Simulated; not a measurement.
# BiN2Th2, r2SCAN: a self-consistent calculation at fixed positions

Program: an electronic-structure code (development build), plane waves with its own PAW datasets. The cell matches entry 2106253 of the Crystallography Open Database, at 1.011 times its volume per atom.

## Input

Lengths are in Å, energies in eV and positions fractional. Keys for the starting density, mixing and convergence are left out.

```yaml
crystal:
  lattice:
    - [0.0, 4.090264, 0.0]
    - [4.090264, 0.0, 0.0]
    - [2.045132, 2.045132, -6.835509]
  atoms:
    - { symbol: Bi, position: [0.0, 0.0, 0.0] }
    - { symbol: "N", position: [0.25, 0.75, 0.5] }
    - { symbol: "N", position: [0.75, 0.25, 0.5] }
    - { symbol: Th, position: [0.344, 0.344, 0.312] }
    - { symbol: Th, position: [0.656, 0.656, 0.688] }
kpoints:
  mp_grid: { grid: [5, 5, 3], shift: [0.5, 0.5, 0.5] }
magnetization:
  spin_polarized: false
scf:
  occupations: { method: fermi_dirac }
  lower_state_search: "off"
hamiltonian:
  pseudopotentials: { kind: paw }
  xc: r2scan
basis:
  ecutwfc: 500
```

## Result

- Free energy: -39677.6929 eV per cell, -7935.5386 eV per atom (its zero depends on the PAW datasets)
- Energy extrapolated to zero smearing: -39677.6368 eV per cell
- Valence electrons: 49
- k-points at the start of the run: 24
- Spin: not polarised

Electrons near each atom are the smooth valence density's integral over a sphere (radii in Å: Bi 1.40, N 1.02, Th 1.40). The spheres may overlap, only waves up to 11 Å⁻¹ are summed, and the values aren't ionic charges.

| Atom | Electrons |
|---|---|
| Bi 1 | 12.97 |
| N 2 | 4.92 |
| N 3 | 4.92 |
| Th 4 | 8.57 |
| Th 5 | 8.57 |

Long-wave Fourier components of the smooth valence density, as its integral over the cell times exp(-iG·r), in electrons:

| h k l | d, Å | Re | Im |
|---|---|---|---|
| 0 0 1 | 6.835 | -3.66 | 0.00 |
| 0 1 0 | 3.919 | 3.63 | 0.00 |
| 0 1 1 | 3.919 | 3.63 | 0.00 |
| 1 0 0 | 3.919 | 3.63 | 0.00 |
| 1 0 1 | 3.919 | 3.63 | 0.00 |
| 0 0 2 | 3.418 | 9.94 | 0.00 |
| 0 1 2 | 3.044 | 15.8 | 0.00 |
| 0 1 -1 | 3.044 | 15.8 | 0.00 |
| 1 0 2 | 3.044 | 15.8 | 0.00 |
| 1 0 -1 | 3.044 | 15.8 | 0.00 |
| 1 1 1 | 2.892 | 7.83 | 0.00 |
| 1 -1 0 | 2.892 | 7.83 | 0.00 |
| 1 1 0 | 2.664 | 10.9 | 0.00 |
| 1 1 2 | 2.664 | 10.9 | 0.00 |

This state isn't known to be the ground state.
